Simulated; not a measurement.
# Mo12Al12B12, r2SCAN: a self-consistent calculation at fixed positions

Program: an electronic-structure code (development build), plane waves with its own PAW datasets. The cell is a slab in vacuum. It was generated, and needn't be a real material.

## Input

Lengths are in Å, energies in eV and positions fractional. Keys for the starting density, mixing and convergence are left out.

```yaml
crystal:
  lattice:
    - [3.056129, 0.0, 0.0]
    - [0.021731, -7.062456, 0.0]
    - [0.0, 0.0, 28.411841]
  atoms:
    - { symbol: Mo, position: [0.727265, 0.206982, 0.031734] }
    - { symbol: Mo, position: [0.748696, 0.313987, 0.13799] }
    - { symbol: Mo, position: [0.743186, 0.406745, 0.244566] }
    - { symbol: Mo, position: [0.714641, 0.500902, 0.357061] }
    - { symbol: Mo, position: [0.773072, 0.602569, 0.465414] }
    - { symbol: Mo, position: [0.743627, 0.696648, 0.573984] }
    - { symbol: Mo, position: [0.248108, 0.89497, 0.055699] }
    - { symbol: Mo, position: [0.250525, 0.960207, 0.161868] }
    - { symbol: Mo, position: [0.23944, 0.057657, 0.265089] }
    - { symbol: Mo, position: [0.24991, 0.166018, 0.373928] }
    - { symbol: Mo, position: [0.255664, 0.263179, 0.486583] }
    - { symbol: Mo, position: [0.258683, 0.365634, 0.596774] }
    - { symbol: Al, position: [0.791447, 0.622658, 0.007528] }
    - { symbol: Al, position: [0.749079, 0.714439, 0.11846] }
    - { symbol: Al, position: [0.745263, 0.789078, 0.227099] }
    - { symbol: Al, position: [0.743133, 0.899852, 0.335511] }
    - { symbol: Al, position: [0.803983, 0.014317, 0.438124] }
    - { symbol: Al, position: [0.812765, 0.080598, 0.554236] }
    - { symbol: Al, position: [0.247464, 0.474327, 0.074259] }
    - { symbol: Al, position: [0.23114, 0.557196, 0.179812] }
    - { symbol: Al, position: [0.249426, 0.643459, 0.298262] }
    - { symbol: Al, position: [0.251114, 0.761545, 0.403336] }
    - { symbol: Al, position: [0.237255, 0.838986, 0.510766] }
    - { symbol: Al, position: [0.230972, 0.920778, 0.617317] }
    - { symbol: B, position: [0.2396, 0.142127, 0.088541] }
    - { symbol: B, position: [0.227944, 0.259008, 0.199734] }
    - { symbol: B, position: [0.289886, 0.331959, 0.310545] }
    - { symbol: B, position: [0.255974, 0.459684, 0.415284] }
    - { symbol: B, position: [0.286751, 0.535796, 0.530221] }
    - { symbol: B, position: [0.26437, 0.638905, 0.635346] }
    - { symbol: B, position: [0.780733, 0.031714, 0.100724] }
    - { symbol: B, position: [0.785745, 0.106312, 0.21042] }
    - { symbol: B, position: [0.770429, 0.217024, 0.319768] }
    - { symbol: B, position: [0.773106, 0.337592, 0.429506] }
    - { symbol: B, position: [0.780182, 0.405194, 0.532232] }
    - { symbol: B, position: [0.762582, 0.50575, 0.637306] }
kpoints:
  mp_grid: { grid: [6, 3, 1], shift: [0.5, 0.0, 0.0] }
magnetization:
  spin_polarized: false
scf:
  occupations: { method: fermi_dirac }
  lower_state_search: "off"
hamiltonian:
  pseudopotentials: { kind: paw }
  xc: r2scan
basis:
  ecutwfc: 500
```

## Result

- Free energy: -67979.4236 eV per cell, -1888.3173 eV per atom (its zero depends on the PAW datasets)
- Energy extrapolated to zero smearing: -67979.2339 eV per cell
- Valence electrons: 240
- k-points at the start of the run: 9
- Spin: not polarised

Electrons near each atom are the smooth valence density's integral over a sphere (radii in Å: Mo 1.40, Al 1.40, B 1.15). The spheres may overlap, only waves up to 11 Å⁻¹ are summed, and the values aren't ionic charges.

| Atom | Electrons |
|---|---|
| Mo 1 | 12.71 |
| Mo 2 | 13.08 |
| Mo 3 | 13.06 |
| Mo 4 | 13.29 |
| Mo 5 | 13.22 |
| Mo 6 | 13.30 |
| Mo 7 | 13.13 |
| Mo 8 | 13.08 |
| Mo 9 | 13.10 |
| Mo 10 | 13.24 |
| Mo 11 | 13.12 |
| Mo 12 | 13.02 |
| Al 13 | 1.96 |
| Al 14 | 2.70 |
| Al 15 | 2.61 |
| Al 16 | 2.59 |
| Al 17 | 2.61 |
| Al 18 | 2.50 |
| Al 19 | 2.58 |
| Al 20 | 2.82 |
| Al 21 | 2.75 |
| Al 22 | 2.75 |
| Al 23 | 2.72 |
| Al 24 | 2.46 |
| B 25 | 3.67 |
| B 26 | 3.37 |
| B 27 | 3.49 |
| B 28 | 3.44 |
| B 29 | 3.47 |
| B 30 | 3.17 |
| B 31 | 3.59 |
| B 32 | 3.40 |
| B 33 | 3.49 |
| B 34 | 3.41 |
| B 35 | 3.38 |
| B 36 | 3.14 |

Long-wave Fourier components of the smooth valence density, as the integral over the cell of the density times exp(-iG·r), in electrons:

| h k l | d, Å | Re | Im |
|---|---|---|---|
| 0 0 1 | 28.412 | -44.3 | -94.0 |
| 0 0 2 | 14.206 | 28.9 | -38.7 |
| 0 0 3 | 9.471 | -6.42 | -1.33 |
| 0 0 4 | 7.103 | -7.41 | -26.9 |
| 0 1 0 | 7.062 | -13.4 | -36.8 |
| 0 1 1 | 6.854 | 12.9 | -13.8 |
| 0 1 -1 | 6.854 | 69.9 | 12.0 |
| 0 1 2 | 6.324 | -5.20 | -2.73 |
| 0 1 -2 | 6.324 | -15.1 | 15.4 |
| 0 0 5 | 5.682 | 15.2 | -9.68 |
| 0 1 3 | 5.662 | -2.91 | -15.8 |
| 0 1 -3 | 5.662 | 6.14 | 10.3 |
| 0 1 4 | 5.008 | 6.19 | -6.90 |
| 0 1 -4 | 5.008 | 4.23 | 1.60 |

This state isn't known to be the ground state.
